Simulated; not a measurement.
# Cu2Ir4S8, PBE: a self-consistent calculation at fixed positions

Program: an electronic-structure code (development build), plane waves with its own PAW datasets. The cell is a crystal's, with a point defect. It was generated, and needn't be a real material.

## Input

Lengths are in Å, energies in eV and positions fractional. Keys for the starting density, mixing and convergence are left out.

```yaml
crystal:
  lattice:
    - [-0.029539, 4.962192, 5.249163]
    - [4.747503, 0.008784, 5.21084]
    - [4.735951, 4.912317, 0.020336]
  atoms:
    - { symbol: Cu, position: [0.017488, 0.974408, 0.985279] }
    - { symbol: Cu, position: [0.202196, 0.269895, 0.259111] }
    - { symbol: Ir, position: [0.597731, 0.666581, 0.588773] }
    - { symbol: S, position: [0.134227, 0.680084, 0.573165] }
    - { symbol: Ir, position: [0.640337, 0.612635, 0.090629] }
    - { symbol: Ir, position: [0.651487, 0.146298, 0.591435] }
    - { symbol: S, position: [0.398384, 0.386578, 0.391838] }
    - { symbol: S, position: [0.401146, 0.914218, 0.838801] }
    - { symbol: Ir, position: [0.397897, 0.384265, 0.848508] }
    - { symbol: S, position: [0.915848, 0.373298, 0.87173] }
    - { symbol: S, position: [0.850704, 0.376427, 0.383318] }
    - { symbol: S, position: [0.902195, 0.871788, 0.859787] }
    - { symbol: S, position: [0.34647, 0.882963, 0.393478] }
    - { symbol: S, position: [0.856071, 0.847327, 0.437713] }
kpoints:
  mp_grid: { grid: [3, 3, 3], shift: [0.0, 0.5, 0.5] }
magnetization:
  spin_polarized: false
scf:
  occupations: { method: fermi_dirac }
  lower_state_search: "off"
hamiltonian:
  pseudopotentials: { kind: paw }
  xc: pbe
basis:
  ecutwfc: 420
```

## Result

- Free energy: -68203.6371 eV per cell, -4871.6884 eV per atom (its zero depends on the PAW datasets)
- Energy extrapolated to zero smearing: -68203.4940 eV per cell
- Valence electrons: 154
- k-points at the start of the run: 14
- Spin: not polarised

Electrons near each atom are the smooth valence density's integral over a sphere (radii in Å: Cu 1.40, Ir 1.40, S 1.32). The spheres may overlap, only waves up to 11 Å⁻¹ are summed, and the values aren't ionic charges.

| Atom | Electrons |
|---|---|
| Cu 1 | 18.97 |
| Cu 2 | 19.02 |
| Ir 3 | 16.21 |
| S 4 | 5.61 |
| Ir 5 | 15.96 |
| Ir 6 | 16.53 |
| S 7 | 5.49 |
| S 8 | 5.46 |
| Ir 9 | 16.01 |
| S 10 | 5.39 |
| S 11 | 5.81 |
| S 12 | 5.60 |
| S 13 | 5.63 |
| S 14 | 5.74 |

Long-wave Fourier components of the smooth valence density, as its integral over the cell times exp(-iG·r), in electrons:

| h k l | d, Å | Re | Im |
|---|---|---|---|
| 1 0 0 | 5.771 | -12.2 | 3.81 |
| 1 1 1 | 5.723 | -8.47 | 11.7 |
| 0 1 0 | 5.715 | -3.99 | -6.52 |
| 0 0 1 | 5.695 | 2.07 | 6.04 |
| 1 1 0 | 5.220 | 6.12 | -3.18 |
| 1 0 1 | 4.933 | 5.75 | -22.4 |
| 0 1 1 | 4.756 | -5.19 | 6.83 |
| 2 1 1 | 3.606 | 46.7 | 1.71 |
| 0 1 -1 | 3.564 | 13.7 | -2.75 |
| 1 0 -1 | 3.522 | 30.5 | 3.72 |
| 1 2 1 | 3.509 | 29.9 | 10.6 |
| 1 -1 0 | 3.438 | 44.0 | 1.93 |
| 1 1 2 | 3.409 | 16.2 | -1.38 |
| 2 1 0 | 3.118 | 17.2 | 15.8 |

This state isn't known to be the ground state.
